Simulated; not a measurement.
# V2C2, PBE with spin-orbit coupling: a self-consistent calculation at fixed positions

Program: an electronic-structure code (development build), plane waves with its own PAW datasets. The cell is a known structure type with other elements put in, at an estimated volume. It was generated, and needn't be a real material.

## Input

Lengths are in Å, energies in eV and positions fractional. Keys for the starting density, mixing and convergence are left out.

```yaml
crystal:
  lattice:
    - [0.0, 2.11291497, 2.11291497]
    - [4.22582993, 0.0, 4.22582993]
    - [2.11291497, 2.11291497, 0.0]
  atoms:
    - { symbol: V, position: [0.5, 0.25, 0.5], spin: 2, spin_axis: [0.70711, 0.70711, 0.0] }
    - { symbol: V, position: [0.5, 0.75, 0.5], spin: 2, spin_axis: [0.70711, 0.70711, 0.0] }
    - { symbol: C, position: [0.0, 0.0, 0.0] }
    - { symbol: C, position: [0.0, 0.5, 0.0] }
kpoints:
  mp_grid: { grid: [7, 4, 7], shift: [0.5, 0.5, 0.5] }
magnetization:
  noncollinear: true
  spin_orbit: true
scf:
  occupations: { method: fermi_dirac }
hamiltonian:
  pseudopotentials: { kind: paw_fr }
  xc: pbe
basis:
  ecutwfc: 420
```

## Result

- Free energy: -6328.5886 eV per cell, -1582.1471 eV per atom (its zero depends on the PAW datasets)
- Energy extrapolated to zero smearing: -6328.5487 eV per cell
- Valence electrons: 34
- k-points at the start of the run: 98
- Spin: spinor wavefunctions, with every site's spin moment under 0.01 μB

Electrons near each atom are the smooth valence density's integral over a sphere (radii in Å: V 1.40, C 1.06). The spheres may overlap, only waves up to 11 Å⁻¹ are summed, and the values aren't ionic charges.

| Atom | Electrons |
|---|---|
| V 1 | 12.88 |
| V 2 | 12.88 |
| C 3 | 3.94 |
| C 4 | 3.94 |

Long-wave Fourier components of the smooth valence density, as its integral over the cell times exp(-iG·r), in electrons:

| h k l | d, Å | Re | Im |
|---|---|---|---|
| 1 0 0 | 2.440 | -10.3 | 0.00 |
| 0 0 1 | 2.440 | -10.3 | 0.00 |
| 1 2 1 | 2.440 | -10.3 | 0.00 |
| 0 2 0 | 2.440 | -10.3 | 0.00 |
| 0 2 1 | 2.113 | 14.8 | 0.00 |
| 1 0 1 | 2.113 | 14.8 | 0.00 |
| 1 2 0 | 2.113 | 14.8 | 0.00 |
| 1 0 -1 | 1.494 | 8.22 | 0.00 |
| 1 2 2 | 1.494 | 8.22 | 0.00 |
| 2 2 1 | 1.494 | 8.22 | 0.00 |
| 1 -2 0 | 1.494 | 8.22 | 0.00 |
| 1 4 1 | 1.494 | 8.22 | 0.00 |
| 0 2 -1 | 1.494 | 8.22 | 0.00 |
| 0 2 2 | 1.274 | -4.94 | 0.00 |

This state isn't known to be the ground state.
